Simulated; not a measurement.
# EuCl, r2SCAN: a self-consistent calculation at fixed positions

Program: an electronic-structure code (development build), plane waves with its own PAW datasets. The cell is a known structure type with other elements put in, then strained and with its atoms displaced. It was generated, and needn't be a real material.

## Input

Lengths are in Å, energies in eV and positions fractional. Keys for the starting density, mixing and convergence are left out.

```yaml
crystal:
  lattice:
    - [4.617835, -0.015563, -0.017699]
    - [-0.015563, 4.643125, -0.004444]
    - [-0.017699, -0.004444, 4.625703]
  atoms:
    - { symbol: Eu, position: [0.012061, 0.01497, 0.006662] }
    - { symbol: Cl, position: [0.515834, 0.468233, 0.494338] }
kpoints:
  mp_grid: { grid: [4, 4, 4], shift: [0.5, 0.5, 0.5] }
magnetization:
  spin_polarized: false
scf:
  occupations: { method: fermi_dirac, width: 0.1483 }
  lower_state_search: standard
hamiltonian:
  pseudopotentials: { kind: paw }
  xc: r2scan
basis:
  ecutwfc: 500
```

## Result

- Free energy: -9857.6720 eV per cell, -4928.8360 eV per atom (its zero depends on the PAW datasets)
- Energy extrapolated to zero smearing: -9857.3782 eV per cell
- Valence electrons: 24
- k-points at the start of the run: 32
- Spin: not polarised

Electrons near each atom are the smooth valence density's integral over a sphere (radii in Å: Eu 1.40, Cl 1.28). The spheres may overlap, only waves up to 11 Å⁻¹ are summed, and the values aren't ionic charges.

| Atom | Electrons |
|---|---|
| Eu 1 | 14.66 |
| Cl 2 | 6.12 |

Long-wave Fourier components of the smooth valence density, as its integral over the cell times exp(-iG·r), in electrons:

| h k l | d, Å | Re | Im |
|---|---|---|---|
| 0 1 0 | 4.643 | 7.37 | -2.27 |
| 0 0 1 | 4.626 | 7.31 | -0.72 |
| 1 0 0 | 4.618 | 7.29 | -0.43 |
| 1 -1 0 | 3.285 | 14.3 | -0.98 |
| 1 0 -1 | 3.281 | 14.4 | -0.89 |
| 0 1 -1 | 3.280 | 14.4 | 0.11 |
| 0 1 1 | 3.274 | 14.2 | -0.48 |
| 1 1 0 | 3.263 | 14.2 | -1.37 |
| 1 0 1 | 3.256 | 14.3 | -1.47 |
| 1 -1 -1 | 2.684 | 6.15 | 1.49 |
| 1 1 -1 | 2.675 | 5.93 | -1.32 |
| 1 -1 1 | 2.673 | 6.09 | 0.54 |
| 1 1 1 | 2.658 | 5.81 | -2.24 |
| 0 2 0 | 2.321 | 9.40 | -0.59 |

This state isn't known to be the ground state.
